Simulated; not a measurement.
# Ir2Sn8Li2, a composed functional: a self-consistent calculation at fixed positions

Program: an electronic-structure code (development build), plane waves with its own PAW datasets. The cell matches entry 1536693 of the Crystallography Open Database, at 1.025 times its volume per atom.

## Input

Lengths are in Å, energies in eV and positions fractional. Keys for the starting density, mixing and convergence are left out.

```yaml
crystal:
  lattice:
    - [-3.31360597, 3.31360597, 5.69826906]
    - [3.31360597, -3.31360597, 5.69826906]
    - [3.31360597, 3.31360597, -5.69826906]
  atoms:
    - { symbol: Ir, position: [0.25, 0.25, 0.0] }
    - { symbol: Ir, position: [0.75, 0.75, 0.0] }
    - { symbol: Sn, position: [0.70742, 0.5237, 0.5] }
    - { symbol: Sn, position: [0.5237, 0.0237, 0.81628] }
    - { symbol: Sn, position: [0.0237, 0.20742, 0.5] }
    - { symbol: Sn, position: [0.20742, 0.70742, 0.18372] }
    - { symbol: Sn, position: [0.79258, 0.29258, 0.81628] }
    - { symbol: Sn, position: [0.9763, 0.79258, 0.5] }
    - { symbol: Sn, position: [0.4763, 0.9763, 0.18372] }
    - { symbol: Sn, position: [0.29258, 0.4763, 0.5] }
    - { symbol: Li, position: [0.0, 0.0, 0.0] }
    - { symbol: Li, position: [0.5, 0.5, 0.0] }
kpoints:
  mp_grid: { grid: [3, 3, 4], shift: [0.5, 0.5, 0.5] }
magnetization:
  spin_polarized: false
scf:
  occupations: { method: fermi_dirac, width: 0.0238 }
  lower_state_search: "off"
hamiltonian:
  pseudopotentials: { kind: paw }
  xc:
    exchange: { pbe: { weight: 1.0, kappa: 0.84, mu: 0.2426 } }
    correlation: pbe
basis:
  ecutwfc: 420
```

## Result

- Free energy: -72711.8815 eV per cell, -6059.3235 eV per atom (its zero depends on the PAW datasets)
- Energy extrapolated to zero smearing: -72711.8787 eV per cell
- Valence electrons: 152
- k-points at the start of the run: 12
- Spin: not polarised

Electrons near each atom are the smooth valence density's integral over a sphere (radii in Å: Ir 1.40, Sn 1.40, Li 1.40). The spheres may overlap, only waves up to 11 Å⁻¹ are summed, and the values aren't ionic charges.

| Atom | Electrons |
|---|---|
| Ir 1 | 15.98 |
| Ir 2 | 15.98 |
| Sn 3 | 12.29 |
| Sn 4 | 12.29 |
| Sn 5 | 12.29 |
| Sn 6 | 12.28 |
| Sn 7 | 12.28 |
| Sn 8 | 12.29 |
| Sn 9 | 12.29 |
| Sn 10 | 12.29 |
| Li 11 | 2.84 |
| Li 12 | 2.84 |

Long-wave Fourier components of the smooth valence density, as its integral over the cell times exp(-iG·r), in electrons:

| h k l | d, Å | Re | Im |
|---|---|---|---|
| 1 1 -1 | 5.698 | -35.2 | 0.00 |
| 0 0 1 | 4.686 | 5.86 | 0.00 |
| 1 -1 0 | 4.686 | 5.86 | 0.00 |
| 1 1 0 | 3.619 | -16.7 | 0.00 |
| 0 2 -1 | 3.619 | -16.7 | 0.00 |
| 1 1 -2 | 3.619 | -16.7 | 0.00 |
| 2 0 -1 | 3.619 | -16.7 | 0.00 |
| 1 -1 1 | 3.314 | -2.63 | 0.00 |
| 1 -1 -1 | 3.314 | -2.63 | 0.00 |
| 0 1 1 | 2.868 | 31.9 | 0.00 |
| 0 1 -2 | 2.868 | -31.9 | 0.00 |
| 1 0 1 | 2.868 | -31.9 | 0.00 |
| 1 -2 1 | 2.868 | 31.9 | 0.00 |
| 1 0 -2 | 2.868 | 31.9 | 0.00 |

This state isn't known to be the ground state.
